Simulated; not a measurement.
# Bi3F6, a composed functional: a self-consistent calculation at fixed positions

Program: an electronic-structure code (development build), plane waves with its own PAW datasets. The cell is a known structure type with other elements put in, at an estimated volume, with no exact symmetry. It was generated, and needn't be a real material.

## Input

Lengths are in Å, energies in eV and positions fractional. Keys for the starting density, mixing and convergence are left out.

```yaml
crystal:
  lattice:
    - [5.98779491, 0.04903471, 0.10464229]
    - [-2.95143259, 5.03194695, 0.06517704]
    - [0.11573612, 0.15005962, 6.41791621]
  atoms:
    - { symbol: Bi, position: [0.451375, 0.010092, 0.347701] }
    - { symbol: Bi, position: [0.002396, 0.470858, 0.6769] }
    - { symbol: Bi, position: [0.540204, 0.541982, 0.005553] }
    - { symbol: F, position: [0.417262, 0.279915, 0.210866] }
    - { symbol: F, position: [0.736958, 0.12431, 0.559301] }
    - { symbol: F, position: [0.832579, 0.580471, 0.859842] }
    - { symbol: F, position: [0.222848, 0.403521, 0.794915] }
    - { symbol: F, position: [0.168441, 0.734763, 0.454029] }
    - { symbol: F, position: [0.605168, 0.876179, 0.129158] }
kpoints:
  mp_grid: { grid: [4, 4, 3], shift: [0.0, 0.5, 0.0] }
magnetization:
  spin_polarized: false
scf:
  occupations: { method: gaussian, width: 0.0512 }
  lower_state_search: "off"
hamiltonian:
  pseudopotentials: { kind: paw }
  xc: { exchange: rpbe, correlation: pbe }
basis:
  ecutwfc: 420
```

## Result

- Free energy: -42077.8599 eV per cell, -4675.3178 eV per atom (its zero depends on the PAW datasets)
- Energy extrapolated to zero smearing: -42077.8573 eV per cell
- Valence electrons: 87
- k-points at the start of the run: 24
- Spin: not polarised

Electrons near each atom are the smooth valence density's integral over a sphere (radii in Å: Bi 1.40, F 0.96). The spheres may overlap, only waves up to 11 Å⁻¹ are summed, and the values aren't ionic charges.

| Atom | Electrons |
|---|---|
| Bi 1 | 13.86 |
| Bi 2 | 14.10 |
| Bi 3 | 13.69 |
| F 4 | 7.01 |
| F 5 | 6.82 |
| F 6 | 7.01 |
| F 7 | 6.98 |
| F 8 | 7.06 |
| F 9 | 6.85 |

Long-wave Fourier components of the smooth valence density, as its integral over the cell times exp(-iG·r), in electrons:

| h k l | d, Å | Re | Im |
|---|---|---|---|
| 0 0 1 | 6.410 | -0.49 | 1.32 |
| 1 0 0 | 5.184 | -14.5 | 0.12 |
| 1 -1 0 | 5.115 | -15.3 | 0.64 |
| 0 1 0 | 5.052 | -14.3 | -0.29 |
| 1 0 1 | 4.141 | -18.0 | 35.5 |
| 0 1 1 | 4.060 | -13.7 | -21.4 |
| 1 -1 1 | 4.011 | 22.8 | -1.70 |
| 1 -1 -1 | 3.985 | 37.9 | 3.16 |
| 1 0 -1 | 3.929 | -8.95 | -20.6 |
| 0 1 -1 | 3.881 | -19.2 | 29.8 |
| 0 0 2 | 3.205 | -1.73 | 0.01 |
| 2 -1 0 | 2.992 | -14.7 | 0.20 |
| 1 1 0 | 2.954 | -16.1 | 5.83 |
| 1 -2 0 | 2.916 | -14.9 | 7.09 |

This state isn't known to be the ground state.
